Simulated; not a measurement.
# Li2N2O6, r2SCAN: a self-consistent calculation at fixed positions

Program: an electronic-structure code (development build), plane waves with its own PAW datasets. The cell is a slab in vacuum. It was generated, and needn't be a real material.

## Input

Lengths are in Å, energies in eV and positions fractional. Keys for the starting density, mixing and convergence are left out.

```yaml
crystal:
  lattice:
    - [5.767222, 0.0, 0.0]
    - [-0.017877, 4.810596, 0.0]
    - [0.0, 0.0, 18.95962047]
  atoms:
    - { symbol: Li, position: [0.734618, 0.615601, 0.54651387] }
    - { symbol: Li, position: [0.247435, 0.12949, 0.55167879] }
    - { symbol: "N", position: [0.659571, 0.129153, 0.45308374] }
    - { symbol: "N", position: [0.167066, 0.623647, 0.45381365] }
    - { symbol: O, position: [0.656635, 0.59985, 0.44832121] }
    - { symbol: O, position: [0.5193, 0.874945, 0.54757942] }
    - { symbol: O, position: [0.487373, 0.381308, 0.54732801] }
    - { symbol: O, position: [0.164973, 0.132856, 0.45243929] }
    - { symbol: O, position: [0.018376, 0.381443, 0.54864248] }
    - { symbol: O, position: [0.021175, 0.875564, 0.54195909] }
kpoints:
  mp_grid: { grid: [3, 4, 1], shift: [0.5, 0.5, 0.0] }
magnetization:
  spin_polarized: false
scf:
  occupations: { method: fermi_dirac }
  lower_state_search: "off"
hamiltonian:
  pseudopotentials: { kind: paw }
  xc: r2scan
efield:
  axis: 3
  dipole_correction: true
basis:
  ecutwfc: 500
```

## Result

- Free energy: -4554.6099 eV per cell, -455.4610 eV per atom (its zero depends on the PAW datasets)
- Energy extrapolated to zero smearing: -4554.4200 eV per cell
- Valence electrons: 52
- k-points at the start of the run: 6
- Spin: not polarised

Electrons near each atom are the smooth valence density's integral over a sphere (radii in Å: Li 1.40, N 1.02, O 0.95). The spheres may overlap, only waves up to 11 Å⁻¹ are summed, and the values aren't ionic charges.

| Atom | Electrons |
|---|---|
| Li 1 | 4.46 |
| Li 2 | 4.72 |
| N 3 | 3.88 |
| N 4 | 3.88 |
| O 5 | 5.14 |
| O 6 | 5.25 |
| O 7 | 5.25 |
| O 8 | 5.14 |
| O 9 | 5.24 |
| O 10 | 5.23 |

Long-wave Fourier components of the smooth valence density, as its integral over the cell times exp(-iG·r), in electrons:

| h k l | d, Å | Re | Im |
|---|---|---|---|
| 0 0 1 | 18.960 | -49.2 | 2.09 |
| 0 0 2 | 9.480 | 41.3 | -3.98 |
| 0 0 3 | 6.320 | -29.7 | 5.49 |
| 1 0 0 | 5.767 | -0.68 | -1.39 |
| 1 0 1 | 5.518 | 1.02 | 1.33 |
| 1 0 -1 | 5.518 | 0.14 | 1.35 |
| 1 0 2 | 4.927 | -1.08 | -1.18 |
| 1 0 -2 | 4.927 | 0.50 | -1.22 |
| 0 1 0 | 4.811 | -1.26 | -0.77 |
| 0 0 4 | 4.740 | 16.4 | -6.48 |
| 0 1 1 | 4.663 | 1.08 | 0.81 |
| 0 1 -1 | 4.663 | 1.19 | 0.58 |
| 0 1 2 | 4.290 | -0.65 | -0.68 |
| 0 1 -2 | 4.290 | -0.93 | -0.27 |

This state isn't known to be the ground state.
